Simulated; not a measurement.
# Mn4Ho2Li2, PBE +U: a self-consistent calculation at fixed positions

Program: an electronic-structure code (development build), plane waves with its own PAW datasets. The cell is a known structure type with other elements put in, at an estimated volume. It was generated, and needn't be a real material.

## Input

Lengths are in Å, energies in eV and positions fractional. Keys for the starting density, mixing and convergence are left out.

```yaml
crystal:
  lattice:
    - [3.92564958, 0.0, 0.0]
    - [1.96282479, -7.97847511, 0.0]
    - [0.0, 0.0, -3.99541929]
  atoms:
    - { symbol: Mn, position: [0.459, 0.082, 0.75], spin: 4.5 }
    - { symbol: Mn, position: [0.541, 0.918, 0.25], spin: 4.5 }
    - { symbol: Ho, position: [0.099, 0.802, 0.75], spin: 4.0 }
    - { symbol: Ho, position: [0.901, 0.198, 0.25], spin: 4.0 }
    - { symbol: Mn, position: [0.754, 0.492, 0.75], spin: 4.5 }
    - { symbol: Mn, position: [0.246, 0.508, 0.25], spin: 4.5 }
    - { symbol: Li, position: [0.316, 0.368, 0.75] }
    - { symbol: Li, position: [0.684, 0.632, 0.25] }
kpoints:
  mp_grid: { grid: [5, 3, 5], shift: [0.0, 0.5, 0.5] }
magnetization:
  spin_polarized: true
scf:
  occupations: { method: fermi_dirac, width: 0.1104 }
hamiltonian:
  pseudopotentials: { kind: paw }
  xc: pbe
  hubbard:
    projectors: atomic
    sites:
      - { species: Ho, l: f, u_eff: 6.55 }
      - { species: Mn, l: d, u_eff: 2.78 }
basis:
  ecutwfc: 420
```

## Result

- Free energy: -38631.3921 eV per cell, -4828.9240 eV per atom (its zero depends on the PAW datasets)
- Energy extrapolated to zero smearing: -38631.2992 eV per cell
- Valence electrons: 108
- k-points at the start of the run: 38 (the crystal's symmetry wasn't imposed)
- Spin: collinear
- Total spin moment of the cell: about 4.5 μB

Electrons near each atom are the smooth valence density's integral over a sphere (radii in Å: Mn 1.40, Ho 1.40, Li 1.40). The spheres may overlap, only waves up to 11 Å⁻¹ are summed, and the values aren't ionic charges. The spin moments are the program's own, from other spheres that don't overlap.

| Atom | Electrons | Spin moment, μB |
|---|---|---|
| Mn 1 | 14.52 | 3.34 |
| Mn 2 | 14.52 | 3.34 |
| Ho 3 | 18.92 | -4.40 |
| Ho 4 | 18.92 | -4.40 |
| Mn 5 | 14.38 | 3.34 |
| Mn 6 | 14.38 | 3.34 |
| Li 7 | 3.81 | -0.01 |
| Li 8 | 3.81 | -0.01 |

Long-wave Fourier components of the smooth valence density, as its integral over the cell times exp(-iG·r), in electrons:

| h k l | d, Å | Re | Im |
|---|---|---|---|
| 0 1 0 | 7.979 | 5.11 | 0.00 |
| 0 2 0 | 3.989 | 10.7 | 0.00 |
| 1 0 0 | 3.812 | 1.27 | 0.00 |
| 1 1 0 | 3.812 | 1.27 | 0.00 |
| 0 1 1 | 3.572 | -12.9 | 0.00 |
| 0 1 -1 | 3.572 | 12.9 | 0.00 |
| 1 -1 0 | 3.159 | -21.4 | 0.00 |
| 1 2 0 | 3.159 | -21.4 | 0.00 |
| 0 2 1 | 2.823 | -4.15 | 0.00 |
| 0 2 -1 | 2.823 | 4.15 | 0.00 |
| 1 0 1 | 2.758 | 3.42 | 0.00 |
| 1 0 -1 | 2.758 | -3.42 | 0.00 |
| 1 1 1 | 2.758 | -3.42 | 0.00 |
| 1 1 -1 | 2.758 | 3.42 | 0.00 |

This state isn't known to be the ground state. An open f shell has many self-consistent states, and a run often ends in a higher one.
